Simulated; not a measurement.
# P2S2Mo2, PBE with spin-orbit coupling: a self-consistent calculation at fixed positions

Program: an electronic-structure code (development build), plane waves with its own PAW datasets. The cell is a known structure type with other elements put in, at an estimated volume. It was generated, and needn't be a real material.

## Input

Lengths are in Å, energies in eV and positions fractional. Keys for the starting density, mixing and convergence are left out.

```yaml
crystal:
  lattice:
    - [3.579706, 0.0, 0.0]
    - [0.0, 3.579706, 0.0]
    - [0.0, 0.0, 7.492692]
  atoms:
    - { symbol: P, position: [0.0, 0.0, 0.0] }
    - { symbol: P, position: [0.5, 0.5, 0.0] }
    - { symbol: S, position: [0.5, 0.0, 0.65] }
    - { symbol: S, position: [0.0, 0.5, 0.35] }
    - { symbol: Mo, position: [0.5, 0.0, 0.265], spin: 2, spin_axis: [0.0, 0.0, 1.0] }
    - { symbol: Mo, position: [0.0, 0.5, 0.735], spin: 2, spin_axis: [0.0, 0.0, 1.0] }
kpoints:
  mp_grid: { grid: [5, 5, 3], shift: [0.5, 0.5, 0.0] }
magnetization:
  noncollinear: true
  spin_orbit: true
scf:
  occupations: { method: fermi_dirac }
hamiltonian:
  pseudopotentials: { kind: paw_fr }
  xc: pbe
basis:
  ecutwfc: 420
```

## Result

- Free energy: -13229.5587 eV per cell, -2204.9264 eV per atom (its zero depends on the PAW datasets)
- Energy extrapolated to zero smearing: -13229.4435 eV per cell
- Valence electrons: 50
- k-points at the start of the run: 12
- Spin: spinor wavefunctions
- Total spin moment of the cell: about (0.0, 0.0, 0.1) μB

Electrons near each atom are the smooth valence density's integral over a sphere (radii in Å: P 1.39, S 1.32, Mo 1.40). The spheres may overlap, only waves up to 11 Å⁻¹ are summed, and the values aren't ionic charges. The spin moments are the program's own, under a smooth weight round each atom that overlaps its neighbours', so an atom can show some of a neighbour's spin and they needn't add up to the total.

| Atom | Electrons | Spin moment (x, y, z), μB |
|---|---|---|
| P 1 | 4.71 | 0.00, 0.00, 0.00 |
| P 2 | 4.71 | 0.00, 0.00, 0.00 |
| S 3 | 5.39 | 0.00, 0.00, 0.00 |
| S 4 | 5.39 | 0.00, 0.00, 0.00 |
| Mo 5 | 12.52 | 0.00, 0.00, 0.06 |
| Mo 6 | 12.52 | 0.00, 0.00, 0.06 |

Long-wave Fourier components of the smooth valence density, as its integral over the cell times exp(-iG·r), in electrons:

| h k l | d, Å | Re | Im |
|---|---|---|---|
| 0 0 1 | 7.493 | -0.08 | 0.00 |
| 0 0 2 | 3.746 | -15.4 | 0.00 |
| 0 1 1 | 3.230 | 0.00 | -11.7 |
| 0 1 -1 | 3.230 | 0.00 | 11.7 |
| 1 0 1 | 3.230 | 0.00 | 11.7 |
| 1 0 -1 | 3.230 | 0.00 | -11.7 |
| 0 1 2 | 2.588 | 0.00 | -1.42 |
| 0 1 -2 | 2.588 | 0.00 | 1.42 |
| 1 0 2 | 2.588 | 0.00 | 1.42 |
| 1 0 -2 | 2.588 | 0.00 | -1.42 |
| 1 1 0 | 2.531 | -14.0 | 0.00 |
| 1 -1 0 | 2.531 | -14.0 | 0.00 |
| 0 0 3 | 2.498 | 8.57 | 0.00 |
| 1 1 1 | 2.398 | 4.74 | 0.00 |

A later search on this cell and these settings reached a state 1.0 meV per atom lower, so the state above isn't the ground state.
